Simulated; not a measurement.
# Co3ErGa2, PBE: a self-consistent calculation at fixed positions

Program: an electronic-structure code (development build), plane waves with its own PAW datasets. The cell is a known structure type with other elements put in, then strained and with its atoms displaced. It was generated, and needn't be a real material.

## Input

Lengths are in Å, energies in eV and positions fractional. Keys for the starting density, mixing and convergence are left out.

```yaml
crystal:
  lattice:
    - [4.417903, 7.370342, -0.046531]
    - [-4.38261, 7.349966, -0.071318]
    - [0.011427, -0.031368, 4.051186]
  atoms:
    - { symbol: Co, position: [0.524797, 0.541489, 0.516306] }
    - { symbol: Co, position: [0.438377, 0.997707, 0.529304] }
    - { symbol: Co, position: [0.960201, 0.520379, 0.461544] }
    - { symbol: Er, position: [0.969105, 0.01098, 0.958475] }
    - { symbol: Ga, position: [0.301567, 0.360142, 0.010626] }
    - { symbol: Ga, position: [0.669085, 0.625907, 0.920031] }
kpoints:
  mp_grid: { grid: [3, 3, 5], shift: [0.0, 0.0, 0.0] }
magnetization:
  spin_polarized: false
scf:
  occupations: { method: fermi_dirac }
  lower_state_search: "off"
hamiltonian:
  pseudopotentials: { kind: paw }
  xc: pbe
basis:
  ecutwfc: 420
```

## Result

- Free energy: -35017.4917 eV per cell, -5836.2486 eV per atom (its zero depends on the PAW datasets)
- Energy extrapolated to zero smearing: -35016.7668 eV per cell
- Valence electrons: 99
- k-points at the start of the run: 23
- Spin: not polarised

Electrons near each atom are the smooth valence density's integral over a sphere (radii in Å: Co 1.39, Er 1.40, Ga 1.40). The spheres may overlap, only waves up to 11 Å⁻¹ are summed, and the values aren't ionic charges.

| Atom | Electrons |
|---|---|
| Co 1 | 15.98 |
| Co 2 | 15.75 |
| Co 3 | 15.80 |
| Er 4 | 19.82 |
| Ga 5 | 11.44 |
| Ga 6 | 11.69 |

Long-wave Fourier components of the smooth valence density, as its integral over the cell times exp(-iG·r), in electrons:

| h k l | d, Å | Re | Im |
|---|---|---|---|
| 1 0 0 | 7.569 | -5.29 | 3.40 |
| 0 1 0 | 7.537 | -11.7 | 4.38 |
| 1 1 0 | 7.359 | -5.95 | -13.7 |
| 1 -1 0 | 4.400 | 24.5 | -3.70 |
| 2 1 0 | 4.294 | 21.6 | 23.1 |
| 1 2 0 | 4.277 | 27.0 | 7.76 |
| 0 0 1 | 4.051 | -6.24 | 9.37 |
| 2 0 0 | 3.785 | 37.2 | 15.8 |
| 0 2 0 | 3.769 | 53.5 | -12.5 |
| 2 2 0 | 3.680 | 34.9 | 3.37 |
| 0 1 -1 | 3.587 | 19.5 | -13.4 |
| 1 0 -1 | 3.576 | 24.8 | 5.81 |
| 1 1 -1 | 3.573 | 15.0 | 8.94 |
| 1 0 1 | 3.567 | 16.7 | -4.08 |

This state isn't known to be the ground state.
